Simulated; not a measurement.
# NiFe3N, a composed functional: a self-consistent calculation at fixed positions

Program: an electronic-structure code (development build), plane waves with its own PAW datasets. The cell is a known structure type with other elements put in, at an estimated volume. It was generated, and needn't be a real material.

## Input

Lengths are in Å, energies in eV and positions fractional. Keys for the starting density, mixing and convergence are left out.

```yaml
crystal:
  lattice:
    - [3.76024, 0.0, 0.0]
    - [0.0, 3.76024, 0.0]
    - [0.0, 0.0, 3.76024]
  atoms:
    - { symbol: Ni, position: [0.0, 0.0, 0.0], spin: 2.0 }
    - { symbol: Fe, position: [0.0, 0.5, 0.5], spin: 4.0 }
    - { symbol: Fe, position: [0.5, 0.0, 0.5], spin: 4.0 }
    - { symbol: Fe, position: [0.5, 0.5, 0.0], spin: 4.0 }
    - { symbol: "N", position: [0.5, 0.5, 0.5], spin: 0.0 }
kpoints:
  mp_grid: { grid: [5, 5, 5], shift: [0, 0, 0] }
magnetization:
  spin_polarized: true
scf:
  occupations: { method: fermi_dirac }
hamiltonian:
  pseudopotentials: { kind: paw }
  xc:
    exchange: pbe
    correlation: pbe
    exx: { coeff: 0.362, omega: 0.236 }
basis:
  ecutwfc: 420
```

## Result

- Free energy: -19657.1971 eV per cell, -3931.4394 eV per atom (its zero depends on the PAW datasets)
- Energy extrapolated to zero smearing: -19657.1822 eV per cell
- Valence electrons: 71
- k-points at the start of the run: 10
- Spin: collinear
- Total spin moment of the cell: about 9.2 μB

Electrons near each atom are the smooth valence density's integral over a sphere (radii in Å: Ni 1.38, Fe 1.40, N 1.02). The spheres may overlap, only waves up to 11 Å⁻¹ are summed, and the values aren't ionic charges. The spin moments are the program's own, from other spheres that don't overlap.

| Atom | Electrons | Spin moment, μB |
|---|---|---|
| Ni 1 | 17.70 | 0.85 |
| Fe 2 | 16.34 | 2.74 |
| Fe 3 | 16.33 | 2.92 |
| Fe 4 | 16.34 | 2.74 |
| N 5 | 5.43 | -0.04 |

Long-wave Fourier components of the smooth valence density, as its integral over the cell times exp(-iG·r), in electrons:

| h k l | d, Å | Re | Im |
|---|---|---|---|
| 0 0 1 | 3.760 | -1.55 | 0.00 |
| 0 1 0 | 3.760 | -1.63 | 0.00 |
| 1 0 0 | 3.760 | -1.55 | 0.00 |
| 0 1 1 | 2.659 | 5.24 | 0.00 |
| 0 1 -1 | 2.659 | 5.24 | 0.00 |
| 1 0 1 | 2.659 | 5.22 | 0.00 |
| 1 0 -1 | 2.659 | 5.22 | 0.00 |
| 1 1 0 | 2.659 | 5.24 | 0.00 |
| 1 -1 0 | 2.659 | 5.24 | 0.00 |
| 1 1 1 | 2.171 | 35.9 | 0.00 |
| 1 1 -1 | 2.171 | 35.9 | 0.00 |
| 1 -1 1 | 2.171 | 35.9 | 0.00 |
| 1 -1 -1 | 2.171 | 35.9 | 0.00 |
| 0 0 2 | 1.880 | 35.6 | 0.00 |

This state isn't known to be the ground state.
